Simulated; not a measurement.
# Si2Pt2Th, HSE06: a self-consistent calculation at fixed positions

Program: an electronic-structure code (development build), plane waves with its own PAW datasets. The cell is strained, with displaced atoms. It was generated, and needn't be a real material.

## Input

Lengths are in Å, energies in eV and positions fractional. Keys for the starting density, mixing and convergence are left out.

```yaml
crystal:
  lattice:
    - [-0.143322, 4.33259, 0.085324]
    - [4.140202, -0.143322, 0.035592]
    - [1.957519, 1.996534, -4.663387]
  atoms:
    - { symbol: Si, position: [0.377957, 0.36253, 0.231803] }
    - { symbol: Si, position: [0.651662, 0.660577, 0.707832] }
    - { symbol: Pt, position: [0.735979, 0.238581, 0.51918] }
    - { symbol: Pt, position: [0.216057, 0.685851, 0.550066] }
    - { symbol: Th, position: [0.037636, 0.015771, 0.024062] }
kpoints:
  mp_grid: { grid: [3, 3, 2], shift: [0, 0, 0] }
magnetization:
  spin_polarized: false
scf:
  occupations: { method: fermi_dirac }
hamiltonian:
  pseudopotentials: { kind: paw }
  xc: hse06
basis:
  ecutwfc: 420
```

## Result

The hybrid ran on the mesh above. Its free energy and density were then corrected to a 5×5×4 mesh, by adding the change that a PBE run showed between the two meshes.

- Free energy: -39563.1737 eV per cell, -7912.6347 eV per atom (its zero depends on the PAW datasets)
- Valence electrons: 56
- k-points at the start of the run: 10
- Spin: not polarised

Electrons near each atom are the smooth valence density's integral over a sphere (radii in Å: Si 1.40, Pt 1.40, Th 1.40). The spheres may overlap, only waves up to 11 Å⁻¹ are summed, and the values aren't ionic charges.

| Atom | Electrons |
|---|---|
| Si 1 | 3.72 |
| Si 2 | 4.49 |
| Pt 3 | 17.53 |
| Pt 4 | 17.50 |
| Th 5 | 8.58 |

Long-wave Fourier components of the smooth valence density, as its integral over the cell times exp(-iG·r), in electrons:

| h k l | d, Å | Re | Im |
|---|---|---|---|
| 0 0 1 | 4.720 | -21.3 | 5.11 |
| 1 0 0 | 3.993 | 5.00 | -0.99 |
| 1 0 1 | 3.870 | 3.61 | -2.56 |
| 0 1 0 | 3.813 | -0.69 | -1.48 |
| 0 1 1 | 3.759 | 4.44 | -1.71 |
| 1 -1 0 | 3.094 | -15.9 | 1.35 |
| 1 1 1 | 2.890 | -15.8 | -5.14 |
| 1 -1 -1 | 2.606 | 21.3 | 2.50 |
| 1 0 -1 | 2.596 | 0.84 | -1.62 |
| 1 -1 1 | 2.570 | 19.5 | -6.22 |
| 0 1 -1 | 2.527 | 7.56 | 1.93 |
| 1 1 0 | 2.511 | 18.1 | 5.92 |
| 1 0 2 | 2.495 | 0.47 | -0.30 |
| 0 1 2 | 2.481 | 3.27 | -0.78 |

This state isn't known to be the ground state.
